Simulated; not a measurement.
# Ga6Na2K4, PBE: a self-consistent calculation at fixed positions

Program: an electronic-structure code (development build), plane waves with its own PAW datasets. The cell is a known structure type with other elements put in, then strained and with its atoms displaced. It was generated, and needn't be a real material.

## Input

Lengths are in Å, energies in eV and positions fractional. Keys for the starting density, mixing and convergence are left out.

```yaml
crystal:
  lattice:
    - [0.004338, 0.006044, 6.328836]
    - [6.538285, -0.002778, 0.004482]
    - [3.26393, 7.160287, -3.155336]
  atoms:
    - { symbol: Ga, position: [0.753563, 0.489942, 0.006514] }
    - { symbol: Ga, position: [0.24795, 0.492575, 0.004708] }
    - { symbol: Na, position: [0.243907, 0.004434, 0.999619] }
    - { symbol: Na, position: [0.751402, 0.003779, 0.003878] }
    - { symbol: Ga, position: [0.596294, 0.603869, 0.191355] }
    - { symbol: Ga, position: [0.400902, 0.397605, 0.814319] }
    - { symbol: Ga, position: [0.899769, 0.798222, 0.810739] }
    - { symbol: Ga, position: [0.099387, 0.200238, 0.183886] }
    - { symbol: K, position: [0.820507, 0.418602, 0.644452] }
    - { symbol: K, position: [0.180978, 0.590073, 0.352824] }
    - { symbol: K, position: [0.662969, 0.074647, 0.34171] }
    - { symbol: K, position: [0.318803, 0.933612, 0.649691] }
kpoints:
  mp_grid: { grid: [3, 3, 3], shift: [0.0, 0.5, 0.0] }
magnetization:
  spin_polarized: false
scf:
  occupations: { method: fermi_dirac }
  lower_state_search: "off"
hamiltonian:
  pseudopotentials: { kind: paw }
  xc: pbe
basis:
  ecutwfc: 420
```

## Result

- Free energy: -31820.9678 eV per cell, -2651.7473 eV per atom (its zero depends on the PAW datasets)
- Energy extrapolated to zero smearing: -31820.8565 eV per cell
- Valence electrons: 132
- k-points at the start of the run: 14
- Spin: not polarised

Electrons near each atom are the smooth valence density's integral over a sphere (radii in Å: Ga 1.40, Na 1.40, K 1.40). The spheres may overlap, only waves up to 11 Å⁻¹ are summed, and the values aren't ionic charges.

| Atom | Electrons |
|---|---|
| Ga 1 | 12.25 |
| Ga 2 | 12.28 |
| Na 3 | 8.44 |
| Na 4 | 8.42 |
| Ga 5 | 12.04 |
| Ga 6 | 12.05 |
| Ga 7 | 12.01 |
| Ga 8 | 12.09 |
| K 9 | 7.87 |
| K 10 | 7.87 |
| K 11 | 7.90 |
| K 12 | 7.86 |

Long-wave Fourier components of the smooth valence density, as its integral over the cell times exp(-iG·r), in electrons:

| h k l | d, Å | Re | Im |
|---|---|---|---|
| 0 0 1 | 7.165 | 40.8 | -1.37 |
| 0 1 0 | 5.950 | -18.0 | -1.58 |
| 0 1 1 | 5.946 | -18.0 | -1.87 |
| 1 0 0 | 5.793 | -0.05 | -0.55 |
| 1 0 -1 | 5.785 | 0.77 | -1.08 |
| 1 1 0 | 4.551 | 0.64 | -0.10 |
| 1 -1 -1 | 4.544 | 2.50 | 0.34 |
| 0 1 -1 | 3.858 | -3.59 | -2.49 |
| 0 1 2 | 3.855 | -6.31 | -1.83 |
| 1 1 1 | 3.843 | -17.0 | 0.09 |
| 1 -1 0 | 3.841 | 17.1 | -0.74 |
| 1 1 -1 | 3.840 | 16.1 | 0.67 |
| 1 -1 -2 | 3.834 | -16.4 | 0.34 |
| 1 0 1 | 3.816 | 1.15 | 0.80 |

This state isn't known to be the ground state.
